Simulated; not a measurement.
# O4H8Se4N4, PBE: a self-consistent calculation at fixed positions

Program: an electronic-structure code (development build), plane waves with its own PAW datasets. The cell is a stack of two films. It was generated, and needn't be a real material.

## Input

Lengths are in Å, energies in eV and positions fractional. Keys for the starting density, mixing and convergence are left out.

```yaml
crystal:
  lattice:
    - [4.46462, 0.003623, 0.037802]
    - [0.005963, 7.360773, -0.031233]
    - [0.072317, -0.036298, 8.588288]
  atoms:
    - { symbol: O, position: [0.333464, 0.19147, 0.281886] }
    - { symbol: O, position: [0.825504, 0.69555, 0.147092] }
    - { symbol: O, position: [0.828574, 0.33511, 0.133447] }
    - { symbol: O, position: [0.351984, 0.809608, 0.289904] }
    - { symbol: H, position: [0.358402, 0.071258, 0.291978] }
    - { symbol: H, position: [0.803342, 0.564273, 0.133831] }
    - { symbol: H, position: [0.560646, 0.236491, 0.223283] }
    - { symbol: H, position: [0.646442, 0.741749, 0.196956] }
    - { symbol: H, position: [0.026807, 0.270986, 0.176925] }
    - { symbol: H, position: [0.171555, 0.780612, 0.210156] }
    - { symbol: H, position: [0.883199, 0.289453, 0.050743] }
    - { symbol: H, position: [0.343016, 0.776255, 0.382271] }
    - { symbol: Se, position: [0.143091, 0.880026, 0.755389] }
    - { symbol: Se, position: [0.607316, 0.065807, 0.856239] }
    - { symbol: Se, position: [0.347985, 0.508427, 0.615165] }
    - { symbol: Se, position: [0.852308, 0.331986, 0.505247] }
    - { symbol: "N", position: [0.79814, 0.873157, 0.787454] }
    - { symbol: "N", position: [0.316683, 0.081295, 0.82076] }
    - { symbol: "N", position: [0.689589, 0.516412, 0.565457] }
    - { symbol: "N", position: [0.198369, 0.30495, 0.545382] }
kpoints:
  mp_grid: { grid: [4, 3, 2], shift: [0.0, 0.0, 0.0] }
magnetization:
  spin_polarized: false
scf:
  occupations: { method: fermi_dirac }
  lower_state_search: "off"
hamiltonian:
  pseudopotentials: { kind: paw }
  xc: pbe
basis:
  ecutwfc: 420
```

## Result

- Free energy: -25790.7277 eV per cell, -1289.5364 eV per atom (its zero depends on the PAW datasets)
- Energy extrapolated to zero smearing: -25790.6912 eV per cell
- Valence electrons: 116
- k-points at the start of the run: 14
- Spin: not polarised

Electrons near each atom are the smooth valence density's integral over a sphere (radii in Å: O 0.95, H 0.66, Se 1.40, N 1.02). The spheres may overlap, only waves up to 11 Å⁻¹ are summed, and the values aren't ionic charges.

| Atom | Electrons |
|---|---|
| O 1 | 5.93 |
| O 2 | 6.01 |
| O 3 | 6.09 |
| O 4 | 6.06 |
| H 5 | 1.26 |
| H 6 | 1.04 |
| H 7 | 0.69 |
| H 8 | 1.09 |
| H 9 | 0.82 |
| H 10 | 0.77 |
| H 11 | 1.56 |
| H 12 | 1.47 |
| Se 13 | 16.44 |
| Se 14 | 17.39 |
| Se 15 | 16.44 |
| Se 16 | 16.69 |
| N 17 | 5.40 |
| N 18 | 6.31 |
| N 19 | 5.56 |
| N 20 | 5.31 |

Long-wave Fourier components of the smooth valence density, as its integral over the cell times exp(-iG·r), in electrons:

| h k l | d, Å | Re | Im |
|---|---|---|---|
| 0 0 1 | 8.587 | -15.9 | 23.3 |
| 0 1 0 | 7.361 | 2.66 | -10.2 |
| 0 1 -1 | 5.612 | 33.2 | -3.81 |
| 0 1 1 | 5.565 | 23.9 | 25.1 |
| 1 0 0 | 4.464 | -3.50 | -1.54 |
| 0 0 2 | 4.294 | -15.2 | -7.68 |
| 1 0 1 | 3.989 | 5.06 | 8.19 |
| 1 0 -1 | 3.934 | -10.4 | 13.5 |
| 1 1 0 | 3.820 | 5.97 | -4.20 |
| 1 -1 0 | 3.814 | -14.2 | -7.59 |
| 0 1 -2 | 3.723 | -32.2 | -60.5 |
| 0 1 2 | 3.695 | -28.1 | 15.3 |
| 0 2 0 | 3.680 | 0.65 | 15.1 |
| 1 -1 1 | 3.510 | -5.51 | -7.13 |

This state isn't known to be the ground state.
